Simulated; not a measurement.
# Ni2HoSi2, r2SCAN: a self-consistent calculation at fixed positions

Program: an electronic-structure code (development build), plane waves with its own PAW datasets. The cell matches entry 1537823 of the Crystallography Open Database, at 1.004 times its volume per atom.

## Input

Lengths are in Å, energies in eV and positions fractional. Keys for the starting density, mixing and convergence are left out.

```yaml
crystal:
  lattice:
    - [0.0, 3.943261, 0.0]
    - [3.943261, 0.0, 0.0]
    - [1.97163, 1.97163, -4.769864]
  atoms:
    - { symbol: Ni, position: [0.75, 0.25, 0.5] }
    - { symbol: Ni, position: [0.25, 0.75, 0.5] }
    - { symbol: Ho, position: [0.0, 0.0, 0.0] }
    - { symbol: Si, position: [0.39, 0.39, 0.22] }
    - { symbol: Si, position: [0.61, 0.61, 0.78] }
kpoints:
  mp_grid: { grid: [5, 5, 4], shift: [0.5, 0.5, 0.0] }
magnetization:
  spin_polarized: false
scf:
  occupations: { method: fermi_dirac, width: 0.1154 }
  lower_state_search: standard
hamiltonian:
  pseudopotentials: { kind: paw }
  xc: r2scan
basis:
  ecutwfc: 500
```

## Result

- Free energy: -24300.2180 eV per cell, -4860.0436 eV per atom (its zero depends on the PAW datasets)
- Energy extrapolated to zero smearing: -24299.9599 eV per cell
- Valence electrons: 65
- k-points at the start of the run: 51 (the crystal's symmetry wasn't imposed)
- Spin: not polarised

Electrons near each atom are the smooth valence density's integral over a sphere (radii in Å: Ni 1.38, Ho 1.40, Si 1.40). The spheres may overlap, only waves up to 11 Å⁻¹ are summed, and the values aren't ionic charges.

| Atom | Electrons |
|---|---|
| Ni 1 | 17.87 |
| Ni 2 | 17.87 |
| Ho 3 | 18.99 |
| Si 4 | 3.89 |
| Si 5 | 3.89 |

Long-wave Fourier components of the smooth valence density, as its integral over the cell times exp(-iG·r), in electrons:

| h k l | d, Å | Re | Im |
|---|---|---|---|
| 0 0 1 | 4.770 | -13.8 | 0.00 |
| 0 1 0 | 3.644 | 12.6 | 0.00 |
| 1 0 0 | 3.644 | 12.6 | 0.00 |
| 0 1 1 | 3.644 | 12.6 | 0.00 |
| 1 0 1 | 3.644 | 12.6 | 0.00 |
| 1 -1 0 | 2.788 | -11.8 | 0.00 |
| 1 1 1 | 2.788 | -11.8 | 0.00 |
| 0 1 -1 | 2.475 | 12.1 | 0.00 |
| 1 0 -1 | 2.475 | 12.1 | 0.00 |
| 0 1 2 | 2.475 | 12.1 | 0.00 |
| 1 0 2 | 2.475 | 12.1 | 0.00 |
| 1 1 0 | 2.407 | 35.6 | 0.00 |
| 1 -1 1 | 2.407 | 35.6 | 0.00 |
| 1 -1 -1 | 2.407 | 35.6 | 0.00 |

This state isn't known to be the ground state.
